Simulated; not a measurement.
# Cm2As2, PBE +U: a self-consistent calculation at fixed positions

Program: an electronic-structure code (development build), plane waves with its own PAW datasets. The cell is a known structure type with other elements put in, at an estimated volume. It was generated, and needn't be a real material.

## Input

Lengths are in Å, energies in eV and positions fractional. Keys for the starting density, mixing and convergence are left out.

```yaml
crystal:
  lattice:
    - [5.98448168, 2.99224084, 2.99224084]
    - [2.99224084, 5.98448168, 2.99224084]
    - [2.99224084, 2.99224084, 5.98448168]
  atoms:
    - { symbol: Cm, position: [0.0, 0.0, 0.0], spin: 7.0 }
    - { symbol: Cm, position: [0.5, 0.5, 0.5], spin: 7.0 }
    - { symbol: As, position: [0.25, 0.25, 0.25] }
    - { symbol: As, position: [0.75, 0.75, 0.75] }
kpoints:
  mp_grid: { grid: [5, 5, 5], shift: [0.5, 0.5, 0.5] }
magnetization:
  spin_polarized: true
scf:
  occupations: { method: fermi_dirac, width: 0.0299 }
hamiltonian:
  pseudopotentials: { kind: paw }
  xc: pbe
  hubbard:
    projectors: all-electron-ortho-atomic
    sites: [{ species: Cm, l: f, u_eff: 2.47 }]
basis:
  ecutwfc: 420
```

## Result

- Free energy: -42105.8004 eV per cell, -10526.4501 eV per atom (its zero depends on the PAW datasets)
- Energy extrapolated to zero smearing: -42105.7993 eV per cell
- Valence electrons: 66
- k-points at the start of the run: 19
- Spin: collinear
- Total spin moment of the cell: about 14.0 μB

Electrons near each atom are the smooth valence density's integral over a sphere (radii in Å: Cm 1.40, As 1.40). The spheres may overlap, only waves up to 11 Å⁻¹ are summed, and the values aren't ionic charges. The spin moments are the program's own, from other spheres that don't overlap.

| Atom | Electrons | Spin moment, μB |
|---|---|---|
| Cm 1 | 15.28 | 6.82 |
| Cm 2 | 15.28 | 6.82 |
| As 3 | 14.24 | -0.12 |
| As 4 | 14.24 | -0.12 |

Long-wave Fourier components of the smooth valence density, as its integral over the cell times exp(-iG·r), in electrons:

| h k l | d, Å | Re | Im |
|---|---|---|---|
| 2 2 2 | 3.455 | -0.40 | 0.00 |
| 0 1 1 | 3.455 | -0.41 | 0.00 |
| 1 1 0 | 3.455 | -0.41 | 0.00 |
| 1 0 1 | 3.455 | -0.41 | 0.00 |
| 2 1 1 | 2.992 | 39.2 | 0.00 |
| 1 2 1 | 2.992 | 39.2 | 0.00 |
| 1 1 2 | 2.992 | 39.2 | 0.00 |
| 3 2 3 | 2.116 | 27.1 | 0.00 |
| 3 3 2 | 2.116 | 27.1 | 0.00 |
| 1 0 -1 | 2.116 | 27.1 | 0.00 |
| 0 1 -1 | 2.116 | 27.1 | 0.00 |
| 1 -1 0 | 2.116 | 27.1 | 0.00 |
| 2 3 3 | 2.116 | 27.1 | 0.00 |
| 3 4 3 | 1.804 | -3.70 | 0.00 |

This state isn't known to be the ground state. An open f shell has many self-consistent states, and a run often ends in a higher one.
